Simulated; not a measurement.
# RbGaH4, BLYP: a self-consistent calculation at fixed positions

Program: an electronic-structure code (development build), plane waves with its own PAW datasets. The cell is a known structure type with other elements put in, at an estimated volume. It was generated, and needn't be a real material.

## Input

Lengths are in Å, energies in eV and positions fractional. Keys for the starting density, mixing and convergence are left out.

```yaml
crystal:
  lattice:
    - [2.792254, 2.670741, 0.0]
    - [2.792254, -2.670741, 0.0]
    - [0.0, 0.0, -4.06757]
  atoms:
    - { symbol: Rb, position: [0.0, 0.0, 0.0] }
    - { symbol: Ga, position: [0.5, 0.5, 0.5] }
    - { symbol: H, position: [0.501, 0.259, 0.673] }
    - { symbol: H, position: [0.499, 0.741, 0.673] }
    - { symbol: H, position: [0.259, 0.501, 0.327] }
    - { symbol: H, position: [0.741, 0.499, 0.327] }
kpoints:
  mp_grid: { grid: [5, 5, 5], shift: [0.0, 0.0, 0.0] }
magnetization:
  spin_polarized: false
scf:
  occupations: { method: methfessel_paxton, width: 0.0205 }
  lower_state_search: "off"
hamiltonian:
  pseudopotentials: { kind: paw }
  xc: blyp
basis:
  ecutwfc: 420
```

## Result

- Free energy: -7127.1634 eV per cell, -1187.8606 eV per atom (its zero depends on the PAW datasets)
- Energy extrapolated to zero smearing: -7127.1634 eV per cell
- Valence electrons: 26
- k-points at the start of the run: 27
- Spin: not polarised

Electrons near each atom are the smooth valence density's integral over a sphere (radii in Å: Rb 1.40, Ga 1.40, H 0.66). The spheres may overlap, only waves up to 11 Å⁻¹ are summed, and the values aren't ionic charges.

| Atom | Electrons |
|---|---|
| Rb 1 | 7.54 |
| Ga 2 | 14.59 |
| H 3 | 1.04 |
| H 4 | 1.04 |
| H 5 | 1.04 |
| H 6 | 1.04 |

Long-wave Fourier components of the smooth valence density, as its integral over the cell times exp(-iG·r), in electrons:

| h k l | d, Å | Re | Im |
|---|---|---|---|
| 0 0 1 | 4.068 | -6.47 | 0.00 |
| 1 0 0 | 3.860 | -6.71 | 0.00 |
| 0 1 0 | 3.860 | -6.71 | 0.00 |
| 0 1 1 | 2.800 | 13.3 | 1.32 |
| 0 1 -1 | 2.800 | 13.3 | -1.32 |
| 1 0 1 | 2.800 | 13.3 | -1.32 |
| 1 0 -1 | 2.800 | 13.3 | 1.32 |
| 1 1 0 | 2.792 | 12.7 | 0.00 |
| 1 -1 0 | 2.671 | 12.2 | 0.00 |
| 1 1 1 | 2.302 | -5.01 | 0.00 |
| 1 1 -1 | 2.302 | -5.01 | 0.00 |
| 1 -1 1 | 2.232 | -4.99 | 0.00 |
| 1 -1 -1 | 2.232 | -4.99 | 0.00 |
| 0 0 2 | 2.034 | 7.64 | 0.00 |

This state isn't known to be the ground state.
